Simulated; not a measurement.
# Ca2H2Br2, PBE: a self-consistent calculation at fixed positions

Program: an electronic-structure code (development build), plane waves with its own PAW datasets. The cell is disordered. It was generated, and needn't be a real material.

## Input

Lengths are in Å, energies in eV and positions fractional. Keys for the starting density, mixing and convergence are left out.

```yaml
crystal:
  lattice:
    - [4.840836, 0.122448, 0.273365]
    - [0.202185, 4.868811, -1.272038]
    - [-0.995075, 0.945576, 4.870664]
  atoms:
    - { symbol: Ca, position: [0.162831, 0.505216, 0.995154] }
    - { symbol: Ca, position: [0.725442, 0.3692, 0.440282] }
    - { symbol: H, position: [0.654781, 0.533452, 0.943863] }
    - { symbol: H, position: [0.878049, 0.941986, 0.954664] }
    - { symbol: Br, position: [0.229362, 0.01909, 0.327718] }
    - { symbol: Br, position: [0.451765, 0.979862, 0.83542] }
kpoints:
  mp_grid: { grid: [4, 4, 4], shift: [0.0, 0.5, 0.0] }
magnetization:
  spin_polarized: false
scf:
  occupations: { method: fermi_dirac }
  lower_state_search: "off"
hamiltonian:
  pseudopotentials: { kind: paw }
  xc: pbe
basis:
  ecutwfc: 420
```

## Result

- Free energy: -9232.2093 eV per cell, -1538.7015 eV per atom (its zero depends on the PAW datasets)
- Energy extrapolated to zero smearing: -9232.1535 eV per cell
- Valence electrons: 36
- k-points at the start of the run: 32
- Spin: not polarised

Electrons near each atom are the smooth valence density's integral over a sphere (radii in Å: Ca 1.40, H 0.66, Br 1.40). The spheres may overlap, only waves up to 11 Å⁻¹ are summed, and the values aren't ionic charges.

| Atom | Electrons |
|---|---|
| Ca 1 | 8.46 |
| Ca 2 | 8.35 |
| H 3 | 0.61 |
| H 4 | 0.54 |
| Br 5 | 6.18 |
| Br 6 | 6.16 |

Long-wave Fourier components of the smooth valence density, as its integral over the cell times exp(-iG·r), in electrons:

| h k l | d, Å | Re | Im |
|---|---|---|---|
| 0 1 0 | 5.020 | -2.75 | -4.80 |
| 0 0 1 | 5.002 | 2.64 | -2.02 |
| 1 0 0 | 4.800 | -1.18 | -4.12 |
| 1 0 -1 | 3.722 | 2.58 | -5.85 |
| 0 1 -1 | 3.663 | 0.41 | 4.24 |
| 1 1 0 | 3.543 | -0.57 | -3.31 |
| 0 1 1 | 3.435 | -4.87 | 6.50 |
| 1 -1 0 | 3.400 | -8.42 | -4.05 |
| 1 0 1 | 3.252 | 2.05 | -11.0 |
| 1 1 -1 | 3.111 | -5.21 | 12.7 |
| 1 -1 -1 | 2.882 | 3.00 | 10.5 |
| 1 -1 1 | 2.747 | -3.44 | 7.54 |
| 1 1 1 | 2.712 | -9.41 | 4.34 |
| 0 2 0 | 2.510 | 9.06 | 4.64 |

This state isn't known to be the ground state.
